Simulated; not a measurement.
# S6Al4, r2SCAN: a self-consistent calculation at fixed positions

Program: an electronic-structure code (development build), plane waves with its own PAW datasets. The cell is a known structure type with other elements put in, at an estimated volume. It was generated, and needn't be a real material.

## Input

Lengths are in Å, energies in eV and positions fractional. Keys for the starting density, mixing and convergence are left out.

```yaml
crystal:
  lattice:
    - [0.0, 6.482013, 0.0]
    - [5.624808, -3.241007, 0.0]
    - [3.641697, 0.0, -6.036922]
  atoms:
    - { symbol: S, position: [0.75, 0.3334, 0.0] }
    - { symbol: S, position: [0.5834, 0.3334, 0.5] }
    - { symbol: S, position: [0.0833, 0.0, 0.0] }
    - { symbol: S, position: [0.9167, 0.0, 0.5] }
    - { symbol: S, position: [0.4166, 0.6666, 0.0] }
    - { symbol: S, position: [0.25, 0.6666, 0.5] }
    - { symbol: Al, position: [0.4583, 0.0832, 0.875] }
    - { symbol: Al, position: [0.6249, 0.0832, 0.375] }
    - { symbol: Al, position: [0.125, 0.4166, 0.875] }
    - { symbol: Al, position: [0.2916, 0.4166, 0.375] }
kpoints:
  mp_grid: { grid: [4, 4, 3], shift: [0.0, 0.0, 0.0] }
magnetization:
  spin_polarized: false
scf:
  occupations: { method: fermi_dirac, width: 0.1036 }
  lower_state_search: "off"
hamiltonian:
  pseudopotentials: { kind: paw }
  xc: r2scan
basis:
  ecutwfc: 500
```

## Result

- Free energy: -7608.5309 eV per cell, -760.8531 eV per atom (its zero depends on the PAW datasets)
- Energy extrapolated to zero smearing: -7608.5309 eV per cell
- Valence electrons: 48
- k-points at the start of the run: 17
- Spin: not polarised

Electrons near each atom are the smooth valence density's integral over a sphere (radii in Å: S 1.32, Al 1.40). The spheres may overlap, only waves up to 11 Å⁻¹ are summed, and the values aren't ionic charges.

| Atom | Electrons |
|---|---|
| S 1 | 5.53 |
| S 2 | 5.53 |
| S 3 | 5.38 |
| S 4 | 5.38 |
| S 5 | 5.53 |
| S 6 | 5.53 |
| Al 7 | 2.37 |
| Al 8 | 2.37 |
| Al 9 | 2.36 |
| Al 10 | 2.36 |

Long-wave Fourier components of the smooth valence density, as the integral over the cell of the density times exp(-iG·r), in electrons:

| h k l | d, Å | Re | Im |
|---|---|---|---|
| 1 -1 0 | 5.378 | -1.67 | 1.99 |
| 1 0 0 | 5.378 | -1.67 | -1.99 |
| 0 1 0 | 4.816 | 0.31 | -2.84 |
| 1 0 1 | 4.754 | 1.35 | -0.21 |
| 1 -1 -1 | 4.754 | -1.35 | -0.21 |
| 1 0 -1 | 3.540 | -0.06 | -0.72 |
| 1 -1 1 | 3.540 | 0.06 | -0.72 |
| 0 1 2 | 3.496 | 1.42 | -0.01 |
| 1 1 1 | 3.245 | -0.02 | -10.3 |
| 1 -2 -1 | 3.245 | 0.02 | -10.3 |
| 2 -1 0 | 3.241 | 10.3 | 0.00 |
| 1 0 2 | 3.032 | 0.32 | -0.45 |
| 1 -1 -2 | 3.032 | 0.32 | 0.45 |
| 0 0 2 | 3.018 | 16.3 | 1.85 |

This state isn't known to be the ground state.
